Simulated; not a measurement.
# ScAg, a composed functional: a self-consistent calculation at fixed positions

Program: an electronic-structure code (development build), plane waves with its own PAW datasets. The cell matches entry 1509537 of the Crystallography Open Database, at 0.969 times its volume per atom.

## Input

Lengths are in Å, energies in eV and positions fractional. Keys for the starting density, mixing and convergence are left out.

```yaml
crystal:
  lattice:
    - [3.37653702, 0.0, 0.0]
    - [0.0, 3.37653702, 0.0]
    - [0.0, 0.0, 3.37653702]
  atoms:
    - { symbol: Sc, position: [0.5, 0.5, 0.5] }
    - { symbol: Ag, position: [0.0, 0.0, 0.0] }
kpoints:
  mp_grid: { grid: [5, 5, 5], shift: [0.0, 0.0, 0.0] }
magnetization:
  spin_polarized: false
scf:
  occupations: { method: fermi_dirac, width: 0.0349 }
  lower_state_search: "off"
hamiltonian:
  pseudopotentials: { kind: paw }
  xc: { exchange: { slater: 0.3, rpbe: 0.7 }, correlation: vwn5 }
basis:
  ecutwfc: 420
```

## Result

- Free energy: -9735.1578 eV per cell, -4867.5789 eV per atom (its zero depends on the PAW datasets)
- Energy extrapolated to zero smearing: -9735.1537 eV per cell
- Valence electrons: 30
- k-points at the start of the run: 10
- Spin: not polarised

Electrons near each atom are the smooth valence density's integral over a sphere (radii in Å: Sc 1.40, Ag 1.40). The spheres may overlap, only waves up to 11 Å⁻¹ are summed, and the values aren't ionic charges.

| Atom | Electrons |
|---|---|
| Sc 1 | 9.53 |
| Ag 2 | 18.25 |

Long-wave Fourier components of the smooth valence density, as its integral over the cell times exp(-iG·r), in electrons:

| h k l | d, Å | Re | Im |
|---|---|---|---|
| 0 0 1 | 3.377 | 6.78 | 0.00 |
| 0 1 0 | 3.377 | 6.78 | 0.00 |
| 1 0 0 | 3.377 | 6.78 | 0.00 |
| 0 1 1 | 2.388 | 15.4 | 0.00 |
| 0 1 -1 | 2.388 | 15.4 | 0.00 |
| 1 0 1 | 2.388 | 15.4 | 0.00 |
| 1 0 -1 | 2.388 | 15.4 | 0.00 |
| 1 1 0 | 2.388 | 15.4 | 0.00 |
| 1 -1 0 | 2.388 | 15.4 | 0.00 |
| 1 1 1 | 1.949 | 3.95 | 0.00 |
| 1 1 -1 | 1.949 | 3.95 | 0.00 |
| 1 -1 1 | 1.949 | 3.95 | 0.00 |
| 1 -1 -1 | 1.949 | 3.95 | 0.00 |
| 0 0 2 | 1.688 | 9.43 | 0.00 |

This state isn't known to be the ground state.
